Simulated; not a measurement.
# Mg2Bi2Cr, r2SCAN +U: a self-consistent calculation at fixed positions

Program: an electronic-structure code (development build), plane waves with its own PAW datasets. The cell is a known structure type with other elements put in, at an estimated volume. It was generated, and needn't be a real material.

## Input

Lengths are in Å, energies in eV and positions fractional. Keys for the starting density, mixing and convergence are left out.

```yaml
crystal:
  lattice:
    - [4.575603, 0.0, 0.0]
    - [-2.287802, 3.96259, 0.0]
    - [0.0, 0.0, 7.527574]
  atoms:
    - { symbol: Mg, position: [0.3333, 0.6667, 0.6308] }
    - { symbol: Mg, position: [0.6667, 0.3333, 0.3692] }
    - { symbol: Bi, position: [0.6667, 0.3333, 0.7471] }
    - { symbol: Bi, position: [0.3333, 0.6667, 0.2529] }
    - { symbol: Cr, position: [0.0, 0.0, 0.0] }
kpoints:
  mp_grid: { grid: [5, 5, 3], shift: [0.0, 0.0, 0.0] }
magnetization:
  spin_polarized: false
scf:
  occupations: { method: fermi_dirac }
  lower_state_search: "off"
hamiltonian:
  pseudopotentials: { kind: paw }
  xc: r2scan
  hubbard:
    projectors: all-electron-ortho-atomic
    sites: [{ species: Cr, l: d, u_eff: 4.26 }]
basis:
  ecutwfc: 500
```

## Result

- Free energy: -32050.7311 eV per cell, -6410.1462 eV per atom (its zero depends on the PAW datasets)
- Energy extrapolated to zero smearing: -32050.6242 eV per cell
- Valence electrons: 64
- k-points at the start of the run: 24
- Spin: not polarised

Electrons near each atom are the smooth valence density's integral over a sphere (radii in Å: Mg 1.40, Bi 1.40, Cr 1.40). The spheres may overlap, only waves up to 11 Å⁻¹ are summed, and the values aren't ionic charges.

| Atom | Electrons |
|---|---|
| Mg 1 | 8.98 |
| Mg 2 | 8.98 |
| Bi 3 | 13.05 |
| Bi 4 | 13.05 |
| Cr 5 | 12.71 |

Eigenvalues of the Hubbard occupation matrices (for one spin):

- Cr 5 3d: 0.05 0.05 0.81 0.81 0.83

Long-wave Fourier components of the smooth valence density, as its integral over the cell times exp(-iG·r), in electrons:

| h k l | d, Å | Re | Im |
|---|---|---|---|
| 0 0 1 | 7.528 | -0.07 | 0.00 |
| 0 1 0 | 3.963 | -7.19 | 0.00 |
| 1 0 0 | 3.963 | -7.19 | 0.00 |
| 1 -1 0 | 3.963 | -7.21 | 0.00 |
| 0 0 2 | 3.764 | -10.1 | 0.00 |
| 1 0 1 | 3.506 | 9.10 | 0.00 |
| 1 0 -1 | 3.506 | 22.0 | 0.00 |
| 0 1 1 | 3.506 | 22.0 | 0.00 |
| 0 1 -1 | 3.506 | 9.10 | 0.00 |
| 1 -1 1 | 3.506 | 22.0 | 0.00 |
| 1 -1 -1 | 3.506 | 9.11 | 0.00 |
| 0 1 2 | 2.729 | 27.4 | 0.00 |
| 0 1 -2 | 2.729 | 5.13 | 0.00 |
| 1 0 2 | 2.729 | 5.13 | 0.00 |

A later search on this cell and these settings reached a state 315 meV per atom lower, so the state above isn't the ground state.
